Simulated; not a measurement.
# Bi2O4Be2Sr2, a composed functional: a self-consistent calculation at fixed positions

Program: an electronic-structure code (development build), plane waves with its own PAW datasets. The cell is a known structure type with other elements put in, at an estimated volume. It was generated, and needn't be a real material.

## Input

Lengths are in Å, energies in eV and positions fractional. Keys for the starting density, mixing and convergence are left out.

```yaml
crystal:
  lattice:
    - [5.391617, 0.0, 0.0]
    - [2.695809, -5.99429, 0.0]
    - [0.0, 0.0, -5.277944]
  atoms:
    - { symbol: Bi, position: [0.0796, 0.8408, 0.75] }
    - { symbol: Bi, position: [0.9204, 0.1592, 0.25] }
    - { symbol: O, position: [0.247, 0.0, 0.0] }
    - { symbol: O, position: [0.753, 0.0, 0.5] }
    - { symbol: O, position: [0.753, 0.0, 0.0] }
    - { symbol: O, position: [0.247, 0.0, 0.5] }
    - { symbol: Be, position: [0.7456, 0.5088, 0.75] }
    - { symbol: Be, position: [0.2544, 0.4912, 0.25] }
    - { symbol: Sr, position: [0.3943, 0.2114, 0.75] }
    - { symbol: Sr, position: [0.6057, 0.7886, 0.25] }
kpoints:
  mp_grid: { grid: [2, 2, 2], shift: [0, 0, 0] }
magnetization:
  spin_polarized: false
scf:
  occupations: { method: fermi_dirac }
hamiltonian:
  pseudopotentials: { kind: paw }
  xc: { exchange: pbesol, correlation: pbesol, exx: { coeff: 0.245 } }
basis:
  ecutwfc: 420
```

## Result

The hybrid ran on the mesh above. Its free energy and density were then corrected to a 4×3×4 mesh, by adding the change that a PBEsol run showed between the two meshes.

- Free energy: -34016.0454 eV per cell, -3401.6045 eV per atom (its zero depends on the PAW datasets)
- Valence electrons: 78
- k-points at the start of the run: 6
- Spin: not polarised

Electrons near each atom are the smooth valence density's integral over a sphere (radii in Å: Bi 1.40, O 0.95, Be 1.31, Sr 1.40). The spheres may overlap, only waves up to 11 Å⁻¹ are summed, and the values aren't ionic charges.

| Atom | Electrons |
|---|---|
| Bi 1 | 13.08 |
| Bi 2 | 13.08 |
| O 3 | 5.83 |
| O 4 | 5.83 |
| O 5 | 5.83 |
| O 6 | 5.83 |
| Be 7 | 1.27 |
| Be 8 | 1.27 |
| Sr 9 | 8.35 |
| Sr 10 | 8.35 |

Long-wave Fourier components of the smooth valence density, as its integral over the cell times exp(-iG·r), in electrons:

| h k l | d, Å | Re | Im |
|---|---|---|---|
| 0 1 0 | 5.994 | 36.7 | 0.00 |
| 1 0 0 | 4.917 | 8.86 | 0.00 |
| 1 1 0 | 4.917 | 8.86 | 0.00 |
| 0 1 1 | 3.961 | -4.97 | 0.00 |
| 0 1 -1 | 3.961 | 4.97 | 0.00 |
| 1 0 1 | 3.598 | 14.6 | 0.00 |
| 1 0 -1 | 3.598 | -14.6 | 0.00 |
| 1 1 1 | 3.598 | -14.6 | 0.00 |
| 1 1 -1 | 3.598 | 14.6 | 0.00 |
| 1 -1 0 | 3.211 | 5.43 | 0.00 |
| 1 2 0 | 3.211 | 5.43 | 0.00 |
| 0 2 0 | 2.997 | 4.43 | 0.00 |
| 1 2 1 | 2.743 | -22.6 | 0.00 |
| 1 2 -1 | 2.743 | 22.6 | 0.00 |

This state isn't known to be the ground state.
